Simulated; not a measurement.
# UCO5, a composed functional: a self-consistent calculation at fixed positions

Program: an electronic-structure code (development build), plane waves with its own PAW datasets. The cell matches entry 9004535 of the Crystallography Open Database, at 1.000 times its volume per atom. It carries a charge of +1 e.

## Input

Lengths are in Å, energies in eV and positions fractional. Keys for the starting density, mixing and convergence are left out.

```yaml
crystal:
  lattice:
    - [-2.42, 4.6365, 2.149]
    - [2.42, -4.6365, 2.149]
    - [2.42, 4.6365, -2.149]
  atoms:
    - { symbol: U, position: [0.0, 0.0, 0.0] }
    - { symbol: C, position: [0.3864, 0.8864, 0.5] }
    - { symbol: O, position: [0.8071, 0.9951, 0.812] }
    - { symbol: O, position: [0.1831, 0.9951, 0.188] }
    - { symbol: O, position: [0.5066, 0.7704, 0.2638] }
    - { symbol: O, position: [0.5066, 0.2428, 0.7362] }
    - { symbol: O, position: [0.0795, 0.5795, 0.5] }
kpoints:
  mp_grid: { grid: [5, 6, 4], shift: [0.5, 0.0, 0.0] }
magnetization:
  spin_polarized: false
scf:
  occupations: { method: fermi_dirac }
  lower_state_search: "off"
hamiltonian:
  pseudopotentials: { kind: paw }
  xc: { exchange: { rpbe: 0.49, b88: 0.51 }, correlation: pbe }
total_charge: 1
basis:
  ecutwfc: 420
```

## Result

- Free energy: -17231.3525 eV per cell, -2461.6218 eV per atom (its zero depends on the PAW datasets)
- Energy extrapolated to zero smearing: -17231.2630 eV per cell
- Valence electrons: 47
- k-points at the start of the run: 62
- Spin: not polarised

Electrons near each atom are the smooth valence density's integral over a sphere (radii in Å: U 1.40, C 1.06, O 0.95). The spheres may overlap, only waves up to 11 Å⁻¹ are summed, and the values aren't ionic charges.

| Atom | Electrons |
|---|---|
| U 1 | 12.06 |
| C 2 | 6.05 |
| O 3 | 5.79 |
| O 4 | 5.79 |
| O 5 | 5.95 |
| O 6 | 5.95 |
| O 7 | 5.86 |

Long-wave Fourier components of the smooth valence density, as the integral over the cell of the density times exp(-iG·r), in electrons:

| h k l | d, Å | Re | Im |
|---|---|---|---|
| 1 -1 1 | 4.636 | 19.9 | 0.00 |
| 0 0 1 | 4.291 | 3.48 | 0.00 |
| 1 -1 0 | 4.291 | 3.48 | 0.00 |
| 0 1 -1 | 3.900 | 3.90 | -3.52 |
| 1 0 0 | 3.900 | 3.90 | -3.52 |
| 0 1 0 | 3.214 | 13.5 | 3.79 |
| 1 0 -1 | 3.214 | 13.5 | 3.79 |
| 0 1 -2 | 2.641 | -2.95 | 2.83 |
| 1 0 1 | 2.641 | -2.95 | 2.83 |
| 1 -2 1 | 2.641 | -2.95 | -2.83 |
| 2 -1 0 | 2.641 | -2.95 | 2.83 |
| 1 -1 2 | 2.605 | -9.69 | 0.00 |
| 2 -2 1 | 2.605 | -9.69 | 0.00 |
| 1 -2 2 | 2.509 | -8.96 | 2.87 |

This state isn't known to be the ground state.
